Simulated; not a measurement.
# Pb4Mg4Ba2, LDA: a self-consistent calculation at fixed positions

Program: an electronic-structure code (development build), plane waves with its own PAW datasets. The cell is strained, with displaced atoms. It was generated, and needn't be a real material.

## Input

Lengths are in Å, energies in eV and positions fractional. Keys for the starting density, mixing and convergence are left out.

```yaml
crystal:
  lattice:
    - [5.051666, -0.096588, 0.094848]
    - [-0.096588, 4.744542, 0.038501]
    - [0.229723, 0.09325, 11.84096]
  atoms:
    - { symbol: Pb, position: [0.013553, 0.480912, 0.871259] }
    - { symbol: Pb, position: [0.502065, 0.008875, 0.138103] }
    - { symbol: Mg, position: [0.989493, 0.992472, 0.0008] }
    - { symbol: Mg, position: [0.495544, 0.50187, 0.006665] }
    - { symbol: Mg, position: [0.01215, 0.480619, 0.634484] }
    - { symbol: Mg, position: [0.492093, 0.994789, 0.373505] }
    - { symbol: Ba, position: [0.989027, 0.495093, 0.261754] }
    - { symbol: Ba, position: [0.493303, 0.997621, 0.749148] }
    - { symbol: Pb, position: [0.018768, 0.992253, 0.497636] }
    - { symbol: Pb, position: [0.49494, 0.499405, 0.500258] }
kpoints:
  mp_grid: { grid: [4, 4, 2], shift: [0.5, 0.5, 0.5] }
magnetization:
  spin_polarized: false
scf:
  occupations: { method: methfessel_paxton, width: 0.024 }
  lower_state_search: "off"
hamiltonian:
  pseudopotentials: { kind: paw }
  xc: lda
basis:
  ecutwfc: 420
```

## Result

- Free energy: -65579.1773 eV per cell, -6557.9177 eV per atom (its zero depends on the PAW datasets)
- Energy extrapolated to zero smearing: -65579.1772 eV per cell
- Valence electrons: 116
- k-points at the start of the run: 16
- Spin: not polarised

Electrons near each atom are the smooth valence density's integral over a sphere (radii in Å: Pb 1.40, Mg 1.40, Ba 1.40). The spheres may overlap, only waves up to 11 Å⁻¹ are summed, and the values aren't ionic charges.

| Atom | Electrons |
|---|---|
| Pb 1 | 12.26 |
| Pb 2 | 12.26 |
| Mg 3 | 8.95 |
| Mg 4 | 8.94 |
| Mg 5 | 9.02 |
| Mg 6 | 9.09 |
| Ba 7 | 7.37 |
| Ba 8 | 7.36 |
| Pb 9 | 12.20 |
| Pb 10 | 12.20 |

Long-wave Fourier components of the smooth valence density, as its integral over the cell times exp(-iG·r), in electrons:

| h k l | d, Å | Re | Im |
|---|---|---|---|
| 0 0 1 | 11.833 | -3.41 | -0.81 |
| 0 0 2 | 5.917 | 22.9 | 0.68 |
| 1 0 0 | 5.046 | -0.15 | -3.02 |
| 0 1 0 | 4.741 | 0.10 | -1.75 |
| 1 0 1 | 4.708 | 2.01 | 18.1 |
| 1 0 -1 | 4.578 | -1.17 | -14.0 |
| 0 1 1 | 4.427 | 0.80 | -16.3 |
| 0 1 -1 | 4.375 | -1.49 | 14.9 |
| 0 0 3 | 3.944 | -5.28 | -1.15 |
| 1 0 2 | 3.915 | 1.03 | 3.85 |
| 1 0 -2 | 3.768 | -0.36 | -5.69 |
| 0 1 2 | 3.731 | -0.93 | -1.52 |
| 0 1 -2 | 3.669 | 0.24 | 3.72 |
| 1 -1 0 | 3.526 | -8.56 | 1.73 |

This state isn't known to be the ground state.
